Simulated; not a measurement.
# Ga2Na5SeNi, r2SCAN +U: a self-consistent calculation at fixed positions

Program: an electronic-structure code (development build), plane waves with its own PAW datasets. The cell is a known structure type with other elements put in, then strained and with its atoms displaced. It was generated, and needn't be a real material.

## Input

Lengths are in Å, energies in eV and positions fractional. Keys for the starting density, mixing and convergence are left out.

```yaml
crystal:
  lattice:
    - [4.895217, -0.072215, 0.016962]
    - [-0.072215, 4.910173, -0.004769]
    - [0.03014, -0.008475, 8.573729]
  atoms:
    - { symbol: Ga, position: [0.008078, 0.987416, 0.222001] }
    - { symbol: Ga, position: [0.973806, 0.997755, 0.759964] }
    - { symbol: Na, position: [0.994281, 0.466537, 0.247472] }
    - { symbol: Na, position: [0.498418, 0.998869, 0.26022] }
    - { symbol: Na, position: [0.971798, 0.505297, 0.742157] }
    - { symbol: Na, position: [0.498445, 0.003121, 0.747449] }
    - { symbol: Se, position: [0.523016, 0.478854, 0.510966] }
    - { symbol: Na, position: [0.974468, 0.983376, 0.507765] }
    - { symbol: Ni, position: [0.989537, 0.985115, 0.979489], spin: 2.0 }
kpoints:
  mp_grid: { grid: [4, 4, 2], shift: [0.5, 0.5, 0.0] }
magnetization:
  spin_polarized: true
scf:
  occupations: { method: fermi_dirac }
hamiltonian:
  pseudopotentials: { kind: paw }
  xc: r2scan
  hubbard:
    projectors: all-electron-ortho-atomic
    sites: [{ species: Ni, l: d, u_eff: 4.28 }]
    double_counting: amf
basis:
  ecutwfc: 500
```

## Result

- Free energy: -26342.4212 eV per cell, -2926.9357 eV per atom (its zero depends on the PAW datasets)
- Energy extrapolated to zero smearing: -26342.3482 eV per cell
- Valence electrons: 105
- k-points at the start of the run: 16
- Spin: collinear
- Total spin moment of the cell: about 1.7 μB

Electrons near each atom are the smooth valence density's integral over a sphere (radii in Å: Ga 1.40, Na 1.40, Se 1.40, Ni 1.38). The spheres may overlap, only waves up to 11 Å⁻¹ are summed, and the values aren't ionic charges. The spin moments are the program's own, from other spheres that don't overlap.

| Atom | Electrons | Spin moment, μB |
|---|---|---|
| Ga 1 | 12.45 | 0.03 |
| Ga 2 | 12.98 | 0.02 |
| Na 3 | 8.44 | 0.01 |
| Na 4 | 8.44 | 0.01 |
| Na 5 | 8.47 | 0.01 |
| Na 6 | 8.49 | 0.01 |
| Se 7 | 14.94 | 0.03 |
| Na 8 | 8.67 | 0.01 |
| Ni 9 | 18.00 | 0.90 |

Eigenvalues of the Hubbard occupation matrices (spin up; spin down):

- Ni 9 3d: 0.91 0.91 0.96 1.00 1.00; 0.00 0.91 0.91 0.95 1.00

Long-wave Fourier components of the smooth valence density, as its integral over the cell times exp(-iG·r), in electrons:

| h k l | d, Å | Re | Im |
|---|---|---|---|
| 0 0 1 | 8.574 | -4.51 | 3.87 |
| 0 1 0 | 4.909 | 32.5 | 0.06 |
| 1 0 0 | 4.894 | 32.1 | 7.05 |
| 0 0 2 | 4.287 | -14.9 | -1.19 |
| 0 1 -1 | 4.263 | 24.1 | 1.06 |
| 1 0 1 | 4.263 | 20.1 | -0.81 |
| 0 1 1 | 4.256 | 22.0 | 3.98 |
| 1 0 -1 | 4.237 | 27.4 | -3.44 |
| 1 -1 0 | 3.518 | 24.8 | -3.58 |
| 1 1 0 | 3.416 | 24.5 | 3.20 |
| 1 -1 1 | 3.262 | -0.60 | 5.41 |
| 1 -1 -1 | 3.247 | -1.43 | -0.67 |
| 1 0 2 | 3.236 | -9.34 | 2.06 |
| 0 1 -2 | 3.232 | -9.26 | -3.04 |

This state isn't known to be the ground state.
